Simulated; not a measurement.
# Ga4La2, r2SCAN: a self-consistent calculation at fixed positions

Program: an electronic-structure code (development build), plane waves with its own PAW datasets. The cell is a known structure type with other elements put in, at an estimated volume. It was generated, and needn't be a real material.

## Input

Lengths are in Å, energies in eV and positions fractional. Keys for the starting density, mixing and convergence are left out.

```yaml
crystal:
  lattice:
    - [0.0, 4.232315, 0.0]
    - [4.232315, 0.0, 0.0]
    - [2.116158, 2.116158, -6.982432]
  atoms:
    - { symbol: Ga, position: [0.4167, 0.4167, 0.1666] }
    - { symbol: Ga, position: [0.1667, 0.6667, 0.6666] }
    - { symbol: Ga, position: [0.3333, 0.8333, 0.3334] }
    - { symbol: Ga, position: [0.5833, 0.5833, 0.8334] }
    - { symbol: La, position: [0.0, 0.0, 0.0] }
    - { symbol: La, position: [0.75, 0.25, 0.5] }
kpoints:
  mp_grid: { grid: [5, 5, 3], shift: [0.5, 0.5, 0.0] }
magnetization:
  spin_polarized: false
scf:
  occupations: { method: fermi_dirac, width: 0.048 }
  lower_state_search: "off"
hamiltonian:
  pseudopotentials: { kind: paw }
  xc: r2scan
basis:
  ecutwfc: 500
```

## Result

- Free energy: -27694.4700 eV per cell, -4615.7450 eV per atom (its zero depends on the PAW datasets)
- Energy extrapolated to zero smearing: -27694.4585 eV per cell
- Valence electrons: 74
- k-points at the start of the run: 24
- Spin: not polarised

Electrons near each atom are the smooth valence density's integral over a sphere (radii in Å: Ga 1.40, La 1.40). The spheres may overlap, only waves up to 11 Å⁻¹ are summed, and the values aren't ionic charges.

| Atom | Electrons |
|---|---|
| Ga 1 | 12.46 |
| Ga 2 | 12.46 |
| Ga 3 | 12.46 |
| Ga 4 | 12.46 |
| La 5 | 8.29 |
| La 6 | 8.29 |

Long-wave Fourier components of the smooth valence density, as its integral over the cell times exp(-iG·r), in electrons:

| h k l | d, Å | Re | Im |
|---|---|---|---|
| 0 1 0 | 4.050 | -12.1 | 12.1 |
| 0 1 1 | 4.050 | -12.1 | -12.1 |
| 1 0 0 | 4.050 | -12.1 | -12.1 |
| 1 0 1 | 4.050 | -12.1 | 12.1 |
| 0 0 2 | 3.491 | -9.78 | 0.00 |
| 0 1 2 | 3.131 | 4.17 | -4.17 |
| 1 0 2 | 3.131 | 4.17 | 4.17 |
| 0 1 -1 | 3.131 | 4.17 | 4.17 |
| 1 0 -1 | 3.131 | 4.17 | -4.17 |
| 1 1 0 | 2.751 | 24.1 | 0.00 |
| 1 1 2 | 2.751 | 24.1 | 0.00 |
| 1 -1 1 | 2.751 | 24.1 | 0.00 |
| 1 -1 -1 | 2.751 | 24.1 | 0.00 |
| 0 1 3 | 2.331 | 15.7 | 15.7 |

This state isn't known to be the ground state.
